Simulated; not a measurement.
# Cu2S2C, r2SCAN with spin-orbit coupling: a self-consistent calculation at fixed positions

Program: an electronic-structure code (development build), plane waves with its own PAW datasets. The cell is a known structure type with other elements put in, at an estimated volume. It was generated, and needn't be a real material.

## Input

Lengths are in Å, energies in eV and positions fractional. Keys for the starting density, mixing and convergence are left out.

```yaml
crystal:
  lattice:
    - [1.60743, 2.784144, 0.0]
    - [-1.60743, 2.784144, 0.0]
    - [0.0, -1.856096, 8.335003]
  atoms:
    - { symbol: Cu, position: [0.374, 0.374, 0.122], spin: 1, spin_axis: [0.5, 0.86602, 0.0] }
    - { symbol: Cu, position: [0.626, 0.626, 0.878], spin: 1, spin_axis: [0.5, 0.86602, 0.0] }
    - { symbol: S, position: [0.23, 0.23, 0.69] }
    - { symbol: S, position: [0.77, 0.77, 0.31] }
    - { symbol: C, position: [0.0, 0.0, 0.0] }
kpoints:
  mp_grid: { grid: [6, 6, 2], shift: [0.0, 0.0, 0.0] }
magnetization:
  noncollinear: true
  spin_orbit: true
scf:
  occupations: { method: gaussian, width: 0.0166 }
hamiltonian:
  pseudopotentials: { kind: paw_fr }
  xc: r2scan
basis:
  ecutwfc: 500
```

## Result

- Free energy: -15317.4610 eV per cell, -3063.4922 eV per atom (its zero depends on the PAW datasets)
- Energy extrapolated to zero smearing: -15317.4608 eV per cell
- Valence electrons: 54
- k-points at the start of the run: 40
- Spin: spinor wavefunctions
- Total spin moment of the cell: about (0.0, 0.0, 0.0) μB

Electrons near each atom are the smooth valence density's integral over a sphere (radii in Å: Cu 1.40, S 1.32, C 1.06). The spheres may overlap, only waves up to 11 Å⁻¹ are summed, and the values aren't ionic charges. The spin moments are the program's own, under a smooth weight round each atom that overlaps its neighbours', so an atom can show some of a neighbour's spin and they needn't add up to the total.

| Atom | Electrons | Spin moment (x, y, z), μB |
|---|---|---|
| Cu 1 | 18.91 | 0.00, 0.00, 0.00 |
| Cu 2 | 18.91 | 0.00, 0.00, 0.00 |
| S 3 | 5.09 | 0.01, 0.01, 0.00 |
| S 4 | 5.09 | 0.01, 0.01, 0.00 |
| C 5 | 3.57 | 0.00, 0.00, 0.00 |

Long-wave Fourier components of the smooth valence density, as its integral over the cell times exp(-iG·r), in electrons:

| h k l | d, Å | Re | Im |
|---|---|---|---|
| 0 0 1 | 8.335 | 25.9 | 0.00 |
| 0 0 2 | 4.168 | -1.41 | 0.00 |
| 0 0 3 | 2.778 | -12.6 | 0.00 |
| 0 1 0 | 2.767 | -17.0 | 0.00 |
| 1 0 0 | 2.767 | -17.0 | 0.00 |
| 1 1 -1 | 2.767 | -17.0 | 0.00 |
| 0 1 -1 | 2.718 | -2.43 | 0.00 |
| 1 0 -1 | 2.718 | -2.43 | 0.00 |
| 1 1 0 | 2.718 | -2.44 | 0.00 |
| 0 1 1 | 2.543 | -21.6 | 0.00 |
| 1 0 1 | 2.543 | -21.6 | 0.00 |
| 1 1 -2 | 2.543 | -21.6 | 0.00 |
| 0 1 -2 | 2.433 | 21.3 | 0.00 |
| 1 0 -2 | 2.433 | 21.3 | 0.00 |

This state isn't known to be the ground state.
